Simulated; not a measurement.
# AgLa, a composed functional: a self-consistent calculation at fixed positions

Program: an electronic-structure code (development build), plane waves with its own PAW datasets. The cell matches entry 1509429 of the Crystallography Open Database, at 0.969 times its volume per atom.

## Input

Lengths are in Å, energies in eV and positions fractional. Keys for the starting density, mixing and convergence are left out.

```yaml
crystal:
  lattice:
    - [3.773696, 0.0, 0.0]
    - [0.0, 3.773696, 0.0]
    - [0.0, 0.0, 3.773696]
  atoms:
    - { symbol: Ag, position: [0.0, 0.0, 0.0] }
    - { symbol: La, position: [0.5, 0.5, 0.5] }
kpoints:
  mp_grid: { grid: [5, 5, 5], shift: [0.5, 0.5, 0.5] }
magnetization:
  spin_polarized: false
scf:
  occupations: { method: fermi_dirac, width: 0.0125 }
  lower_state_search: "off"
hamiltonian:
  pseudopotentials: { kind: paw }
  xc: { exchange: r2scan, correlation: pbe }
basis:
  ecutwfc: 500
```

## Result

- Free energy: -13867.8853 eV per cell, -6933.9426 eV per atom (its zero depends on the PAW datasets)
- Energy extrapolated to zero smearing: -13867.8836 eV per cell
- Valence electrons: 30
- k-points at the start of the run: 10
- Spin: not polarised

Electrons near each atom are the smooth valence density's integral over a sphere (radii in Å: Ag 1.40, La 1.40). The spheres may overlap, only waves up to 11 Å⁻¹ are summed, and the values aren't ionic charges.

| Atom | Electrons |
|---|---|
| Ag 1 | 18.13 |
| La 2 | 8.18 |

Long-wave Fourier components of the smooth valence density, as its integral over the cell times exp(-iG·r), in electrons:

| h k l | d, Å | Re | Im |
|---|---|---|---|
| 0 0 1 | 3.774 | 9.11 | 0.00 |
| 0 1 0 | 3.774 | 9.11 | 0.00 |
| 1 0 0 | 3.774 | 9.11 | 0.00 |
| 0 1 1 | 2.668 | 14.6 | 0.00 |
| 0 1 -1 | 2.668 | 14.6 | 0.00 |
| 1 0 1 | 2.668 | 14.6 | 0.00 |
| 1 0 -1 | 2.668 | 14.6 | 0.00 |
| 1 1 0 | 2.668 | 14.6 | 0.00 |
| 1 -1 0 | 2.668 | 14.6 | 0.00 |
| 1 1 1 | 2.179 | 7.25 | 0.00 |
| 1 1 -1 | 2.179 | 7.25 | 0.00 |
| 1 -1 1 | 2.179 | 7.25 | 0.00 |
| 1 -1 -1 | 2.179 | 7.25 | 0.00 |
| 0 0 2 | 1.887 | 8.69 | 0.00 |

This state isn't known to be the ground state.
